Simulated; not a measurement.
# S4Nb2Na2, PBE: a self-consistent calculation at fixed positions

Program: an electronic-structure code (development build), plane waves with its own PAW datasets. The cell is strained, with displaced atoms. It was generated, and needn't be a real material.

## Input

Lengths are in Å, energies in eV and positions fractional. Keys for the starting density, mixing and convergence are left out.

```yaml
crystal:
  lattice:
    - [1.663579, 2.910208, -0.006822]
    - [-1.693101, 2.927253, -0.015281]
    - [0.036493, -0.055049, 14.689864]
  atoms:
    - { symbol: S, position: [0.408979, 0.25519, 0.15676] }
    - { symbol: S, position: [0.682026, 0.655302, 0.638136] }
    - { symbol: S, position: [0.31674, 0.348939, 0.357652] }
    - { symbol: S, position: [0.703509, 0.64091, 0.861061] }
    - { symbol: Nb, position: [0.026121, 0.968448, 0.251008] }
    - { symbol: Nb, position: [0.928817, 0.067525, 0.760457] }
    - { symbol: Na, position: [0.00985, 0.968701, 0.992765] }
    - { symbol: Na, position: [0.993191, 0.966859, 0.501466] }
kpoints:
  mp_grid: { grid: [6, 6, 2], shift: [0.5, 0.0, 0.5] }
magnetization:
  spin_polarized: false
scf:
  occupations: { method: fermi_dirac }
  lower_state_search: "off"
hamiltonian:
  pseudopotentials: { kind: paw }
  xc: pbe
basis:
  ecutwfc: 420
```

## Result

- Free energy: -15693.9108 eV per cell, -1961.7389 eV per atom (its zero depends on the PAW datasets)
- Energy extrapolated to zero smearing: -15693.9003 eV per cell
- Valence electrons: 68
- k-points at the start of the run: 36
- Spin: not polarised

Electrons near each atom are the smooth valence density's integral over a sphere (radii in Å: S 1.32, Nb 1.40, Na 1.40). The spheres may overlap, only waves up to 11 Å⁻¹ are summed, and the values aren't ionic charges.

| Atom | Electrons |
|---|---|
| S 1 | 5.68 |
| S 2 | 5.39 |
| S 3 | 5.53 |
| S 4 | 5.68 |
| Nb 5 | 11.68 |
| Nb 6 | 11.47 |
| Na 7 | 8.34 |
| Na 8 | 8.35 |

Long-wave Fourier components of the smooth valence density, as the integral over the cell of the density times exp(-iG·r), in electrons:

| h k l | d, Å | Re | Im |
|---|---|---|---|
| 0 0 1 | 14.689 | 0.28 | -0.04 |
| 0 0 2 | 7.345 | -11.2 | 2.51 |
| 0 0 3 | 4.896 | -2.23 | 3.19 |
| 0 0 4 | 3.672 | 17.9 | -0.34 |
| 0 0 5 | 2.938 | 3.00 | 1.60 |
| 0 1 0 | 2.922 | 20.7 | 0.70 |
| 1 1 0 | 2.919 | 20.7 | 3.02 |
| 1 0 0 | 2.897 | 20.6 | 2.64 |
| 0 1 -1 | 2.871 | 3.83 | 0.79 |
| 1 1 -1 | 2.867 | -5.99 | -1.17 |
| 0 1 1 | 2.862 | -1.59 | -1.68 |
| 1 1 1 | 2.858 | 7.03 | -0.58 |
| 1 0 1 | 2.843 | -9.96 | 1.22 |
| 1 0 -1 | 2.842 | 9.96 | -0.69 |

This state isn't known to be the ground state.
